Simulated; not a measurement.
# Ag5Ba2LaS6, a composed functional: a self-consistent calculation at fixed positions

Program: an electronic-structure code (development build), plane waves with its own PAW datasets. The cell is strained, with displaced atoms. It was generated, and needn't be a real material.

## Input

Lengths are in Å, energies in eV and positions fractional. Keys for the starting density, mixing and convergence are left out.

```yaml
crystal:
  lattice:
    - [-0.051495, 4.191829, -0.026398]
    - [7.084188, -2.180596, 0.202502]
    - [0.650137, 0.058299, -11.557774]
  atoms:
    - { symbol: Ag, position: [0.968964, 0.992225, 0.740852] }
    - { symbol: Ag, position: [0.025297, 0.984688, 0.253129] }
    - { symbol: Ag, position: [0.922049, 0.007498, 0.018931] }
    - { symbol: Ba, position: [0.295999, 0.52039, 0.286877] }
    - { symbol: Ba, position: [0.75814, 0.484988, 0.716504] }
    - { symbol: La, position: [0.484256, 0.968044, 0.512264] }
    - { symbol: S, position: [0.106969, 0.330714, 0.894073] }
    - { symbol: S, position: [0.837019, 0.684402, 0.102875] }
    - { symbol: S, position: [0.118018, 0.258211, 0.543035] }
    - { symbol: S, position: [0.862365, 0.726437, 0.457278] }
    - { symbol: Ag, position: [0.366177, 0.683299, 0.954852] }
    - { symbol: Ag, position: [0.668258, 0.263192, 0.053509] }
    - { symbol: S, position: [0.390529, 0.833564, 0.746892] }
    - { symbol: S, position: [0.588529, 0.177267, 0.261996] }
kpoints:
  mp_grid: { grid: [5, 3, 2], shift: [0.5, 0.5, 0.5] }
magnetization:
  spin_polarized: false
scf:
  occupations: { method: methfessel_paxton, width: 0.0132 }
  lower_state_search: "off"
hamiltonian:
  pseudopotentials: { kind: paw }
  xc:
    exchange: { pbe: { weight: 1.0, kappa: 1.108, mu: 0.2643 } }
    correlation: pbe
basis:
  ecutwfc: 420
```

## Result

- Free energy: -61948.9230 eV per cell, -4424.9231 eV per atom (its zero depends on the PAW datasets)
- Energy extrapolated to zero smearing: -61948.9230 eV per cell
- Valence electrons: 162
- k-points at the start of the run: 15
- Spin: not polarised

Electrons near each atom are the smooth valence density's integral over a sphere (radii in Å: Ag 1.40, Ba 1.40, La 1.40, S 1.32). The spheres may overlap, only waves up to 11 Å⁻¹ are summed, and the values aren't ionic charges.

| Atom | Electrons |
|---|---|
| Ag 1 | 18.14 |
| Ag 2 | 18.09 |
| Ag 3 | 18.10 |
| Ba 4 | 7.36 |
| Ba 5 | 7.37 |
| La 6 | 8.21 |
| S 7 | 5.34 |
| S 8 | 5.33 |
| S 9 | 5.31 |
| S 10 | 5.40 |
| Ag 11 | 17.99 |
| Ag 12 | 18.08 |
| S 13 | 5.51 |
| S 14 | 5.42 |

Long-wave Fourier components of the smooth valence density, as the integral over the cell of the density times exp(-iG·r), in electrons:

| h k l | d, Å | Re | Im |
|---|---|---|---|
| 0 0 1 | 11.570 | 35.3 | -2.20 |
| 0 1 0 | 7.056 | 36.0 | 2.22 |
| 0 1 1 | 6.105 | -8.45 | -5.87 |
| 0 1 -1 | 5.947 | 8.44 | -0.29 |
| 0 0 2 | 5.785 | 6.55 | -7.08 |
| 0 1 2 | 4.540 | -25.1 | -10.9 |
| 0 1 -2 | 4.410 | 2.93 | 7.32 |
| 1 -1 0 | 4.045 | 18.8 | 12.0 |
| 1 0 0 | 3.990 | 22.4 | 9.86 |
| 0 0 3 | 3.857 | 28.0 | -5.28 |
| 1 -1 1 | 3.821 | -13.3 | 10.2 |
| 1 -1 -1 | 3.815 | 8.26 | 14.4 |
| 1 0 1 | 3.795 | 3.05 | 9.29 |
| 1 0 -1 | 3.750 | -2.34 | 8.89 |

This state isn't known to be the ground state.
